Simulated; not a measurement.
# La3Ni2O3B2, a composed functional +U: a self-consistent calculation at fixed positions

Program: an electronic-structure code (development build), plane waves with its own PAW datasets. The cell is a known structure type with other elements put in, at an estimated volume. It was generated, and needn't be a real material.

## Input

Lengths are in Å, energies in eV and positions fractional. Keys for the starting density, mixing and convergence are left out.

```yaml
crystal:
  lattice:
    - [0.0, 3.687074, 0.0]
    - [3.687074, 0.0, 0.0]
    - [1.843537, 1.843537, -10.164292]
  atoms:
    - { symbol: La, position: [0.37054, 0.37054, 0.25892] }
    - { symbol: La, position: [0.62946, 0.62946, 0.74108] }
    - { symbol: Ni, position: [0.25, 0.75, 0.5] }
    - { symbol: Ni, position: [0.75, 0.25, 0.5] }
    - { symbol: O, position: [0.1242, 0.1242, 0.7516] }
    - { symbol: O, position: [0.8758, 0.8758, 0.2484] }
    - { symbol: La, position: [0.0, 0.0, 0.0] }
    - { symbol: O, position: [0.5, 0.5, 0.0] }
    - { symbol: B, position: [0.1937, 0.1937, 0.6126] }
    - { symbol: B, position: [0.8063, 0.8063, 0.3874] }
kpoints:
  mp_grid: { grid: [5, 5, 2], shift: [0.0, 0.0, 0.5] }
magnetization:
  spin_polarized: false
scf:
  occupations: { method: fermi_dirac }
  lower_state_search: "off"
hamiltonian:
  pseudopotentials: { kind: paw }
  xc: { exchange: { rpw86: 0.29, slater: 0.71 }, correlation: lyp }
  hubbard:
    projectors: all-electron-ortho-atomic
    sites: [{ species: Ni, l: d, u_eff: 6.11 }]
basis:
  ecutwfc: 420
```

## Result

- Free energy: -31803.3584 eV per cell, -3180.3358 eV per atom (its zero depends on the PAW datasets)
- Energy extrapolated to zero smearing: -31803.2918 eV per cell
- Valence electrons: 93
- k-points at the start of the run: 15
- Spin: not polarised

Electrons near each atom are the smooth valence density's integral over a sphere (radii in Å: La 1.40, Ni 1.38, O 0.95, B 1.15). The spheres may overlap, only waves up to 11 Å⁻¹ are summed, and the values aren't ionic charges.

| Atom | Electrons |
|---|---|
| La 1 | 8.35 |
| La 2 | 8.35 |
| Ni 3 | 18.14 |
| Ni 4 | 18.14 |
| O 5 | 5.83 |
| O 6 | 5.83 |
| La 7 | 8.34 |
| O 8 | 5.59 |
| B 9 | 3.53 |
| B 10 | 3.53 |

Eigenvalues of the Hubbard occupation matrices (for one spin):

- Ni 3 3d: 0.86 0.88 0.88 0.92 0.92
- Ni 4 3d: 0.86 0.88 0.88 0.92 0.92

Long-wave Fourier components of the smooth valence density, as its integral over the cell times exp(-iG·r), in electrons:

| h k l | d, Å | Re | Im |
|---|---|---|---|
| 0 0 1 | 10.164 | -24.6 | 0.00 |
| 0 0 2 | 5.082 | 20.7 | 0.00 |
| 0 1 0 | 3.628 | 1.11 | 0.00 |
| 0 1 1 | 3.628 | 1.11 | 0.00 |
| 1 0 0 | 3.628 | 1.11 | 0.00 |
| 1 0 1 | 3.628 | 1.11 | 0.00 |
| 0 0 3 | 3.388 | -16.4 | 0.00 |
| 0 1 -1 | 3.239 | -2.13 | 0.00 |
| 1 0 -1 | 3.239 | -2.13 | 0.00 |
| 0 1 2 | 3.239 | -2.14 | 0.00 |
| 1 0 2 | 3.239 | -2.14 | 0.00 |
| 0 1 3 | 2.731 | -0.59 | 0.00 |
| 0 1 -2 | 2.731 | -0.59 | 0.00 |
| 1 0 3 | 2.731 | -0.59 | 0.00 |

This state isn't known to be the ground state.
